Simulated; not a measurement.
# Bi4Br2Au2, a composed functional: a self-consistent calculation at fixed positions

Program: an electronic-structure code (development build), plane waves with its own PAW datasets. The cell is a known structure type with other elements put in, at an estimated volume. It was generated, and needn't be a real material.

## Input

Lengths are in Å, energies in eV and positions fractional. Keys for the starting density, mixing and convergence are left out.

```yaml
crystal:
  lattice:
    - [4.664772, 0.0, 0.0]
    - [0.0, 4.664772, 0.0]
    - [0.0, 0.0, 10.025779]
  atoms:
    - { symbol: Bi, position: [0.25, 0.25, 0.818] }
    - { symbol: Bi, position: [0.75, 0.75, 0.182] }
    - { symbol: Br, position: [0.75, 0.75, 0.7622] }
    - { symbol: Br, position: [0.25, 0.25, 0.2378] }
    - { symbol: Bi, position: [0.75, 0.25, 0.5] }
    - { symbol: Bi, position: [0.25, 0.75, 0.5] }
    - { symbol: Au, position: [0.75, 0.25, 0.0] }
    - { symbol: Au, position: [0.25, 0.75, 0.0] }
kpoints:
  mp_grid: { grid: [2, 2, 1], shift: [0, 0, 0] }
magnetization:
  spin_polarized: false
scf:
  occupations: { method: cold, width: 0.0665 }
hamiltonian:
  pseudopotentials: { kind: paw }
  xc: { preset: r2scan0, exx: 0.164 }
basis:
  ecutwfc: 500
```

## Result

The hybrid ran on the mesh above. Its free energy and density were then corrected to a 4×4×2 mesh, by adding the change that an r2SCAN run showed between the two meshes.

- Free energy: -81543.5239 eV per cell, -10192.9405 eV per atom (its zero depends on the PAW datasets)
- Valence electrons: 112
- k-points at the start of the run: 3
- Spin: not polarised

Electrons near each atom are the smooth valence density's integral over a sphere (radii in Å: Bi 1.40, Br 1.40, Au 1.40). The spheres may overlap, only waves up to 11 Å⁻¹ are summed, and the values aren't ionic charges.

| Atom | Electrons |
|---|---|
| Bi 1 | 12.65 |
| Bi 2 | 12.65 |
| Br 3 | 6.04 |
| Br 4 | 6.04 |
| Bi 5 | 12.70 |
| Bi 6 | 12.70 |
| Au 7 | 17.80 |
| Au 8 | 17.80 |

Long-wave Fourier components of the smooth valence density, as its integral over the cell times exp(-iG·r), in electrons:

| h k l | d, Å | Re | Im |
|---|---|---|---|
| 0 0 1 | 10.026 | 20.8 | 0.00 |
| 0 0 2 | 5.013 | 29.7 | 0.00 |
| 0 1 1 | 4.229 | 9.99 | 0.00 |
| 0 1 -1 | 4.229 | -9.99 | 0.00 |
| 1 0 1 | 4.229 | 9.99 | 0.00 |
| 1 0 -1 | 4.229 | -9.99 | 0.00 |
| 0 1 2 | 3.415 | 12.3 | 0.00 |
| 0 1 -2 | 3.415 | -12.3 | 0.00 |
| 1 0 2 | 3.415 | 12.3 | 0.00 |
| 1 0 -2 | 3.415 | -12.3 | 0.00 |
| 0 0 3 | 3.342 | -10.1 | 0.00 |
| 1 1 0 | 3.299 | 18.6 | 0.00 |
| 1 -1 0 | 3.299 | -18.6 | 0.00 |
| 1 1 1 | 3.133 | 0.75 | 0.00 |

This state isn't known to be the ground state.
